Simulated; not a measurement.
# Cl7Sn4, a composed functional: a self-consistent calculation at fixed positions

Program: an electronic-structure code (development build), plane waves with its own PAW datasets. The cell is a crystal's, with a point defect. It was generated, and needn't be a real material.

## Input

Lengths are in Å, energies in eV and positions fractional. Keys for the starting density, mixing and convergence are left out.

```yaml
crystal:
  lattice:
    - [7.810047, 0.06803, -0.015559]
    - [0.080374, 9.416152, 0.166664]
    - [-0.008845, 0.080191, 4.404056]
  atoms:
    - { symbol: Cl, position: [0.071458, 0.848396, 0.25083] }
    - { symbol: Cl, position: [0.960998, 0.125096, 0.833387] }
    - { symbol: Cl, position: [0.499598, 0.63537, 0.258816] }
    - { symbol: Cl, position: [0.486456, 0.352514, 0.808653] }
    - { symbol: Cl, position: [0.378455, 0.917753, 0.747685] }
    - { symbol: Cl, position: [0.143789, 0.432691, 0.237537] }
    - { symbol: Cl, position: [0.870611, 0.573852, 0.746403] }
    - { symbol: Sn, position: [0.211669, 0.035513, 0.230673] }
    - { symbol: Sn, position: [0.792, 0.922084, 0.698711] }
    - { symbol: Sn, position: [0.711396, 0.433579, 0.262148] }
    - { symbol: Sn, position: [0.266553, 0.55884, 0.730689] }
kpoints:
  mp_grid: { grid: [3, 2, 4], shift: [0.5, 0.5, 0.0] }
magnetization:
  spin_polarized: false
scf:
  occupations: { method: fermi_dirac }
  lower_state_search: "off"
hamiltonian:
  pseudopotentials: { kind: paw }
  xc: { exchange: { rpw86: 0.45, rpbe: 0.55 }, correlation: vwn5 }
basis:
  ecutwfc: 420
```

## Result

- Free energy: -32191.2374 eV per cell, -2926.4761 eV per atom (its zero depends on the PAW datasets)
- Energy extrapolated to zero smearing: -32191.1897 eV per cell
- Valence electrons: 105
- k-points at the start of the run: 12
- Spin: not polarised

Electrons near each atom are the smooth valence density's integral over a sphere (radii in Å: Cl 1.28, Sn 1.40). The spheres may overlap, only waves up to 11 Å⁻¹ are summed, and the values aren't ionic charges.

| Atom | Electrons |
|---|---|
| Cl 1 | 6.50 |
| Cl 2 | 6.30 |
| Cl 3 | 6.29 |
| Cl 4 | 6.27 |
| Cl 5 | 6.24 |
| Cl 6 | 6.27 |
| Cl 7 | 6.24 |
| Sn 8 | 12.39 |
| Sn 9 | 12.05 |
| Sn 10 | 11.98 |
| Sn 11 | 12.01 |

Long-wave Fourier components of the smooth valence density, as its integral over the cell times exp(-iG·r), in electrons:

| h k l | d, Å | Re | Im |
|---|---|---|---|
| 0 1 0 | 9.411 | -5.77 | 6.52 |
| 1 0 0 | 7.809 | 4.82 | -6.91 |
| 1 1 0 | 6.061 | 14.7 | -3.73 |
| 1 -1 0 | 5.959 | 11.1 | -4.15 |
| 0 2 0 | 4.705 | 36.2 | 8.81 |
| 0 0 1 | 4.402 | 0.24 | 3.57 |
| 1 2 0 | 4.061 | -10.1 | -9.26 |
| 0 1 1 | 4.043 | -6.04 | -1.96 |
| 1 -2 0 | 4.000 | 17.9 | -1.67 |
| 0 1 -1 | 3.933 | 7.40 | -8.63 |
| 2 0 0 | 3.905 | -20.1 | 2.18 |
| 1 0 -1 | 3.842 | 6.61 | -1.89 |
| 1 0 1 | 3.827 | -4.96 | -5.12 |
| 2 1 0 | 3.629 | -5.75 | 2.75 |

This state isn't known to be the ground state.
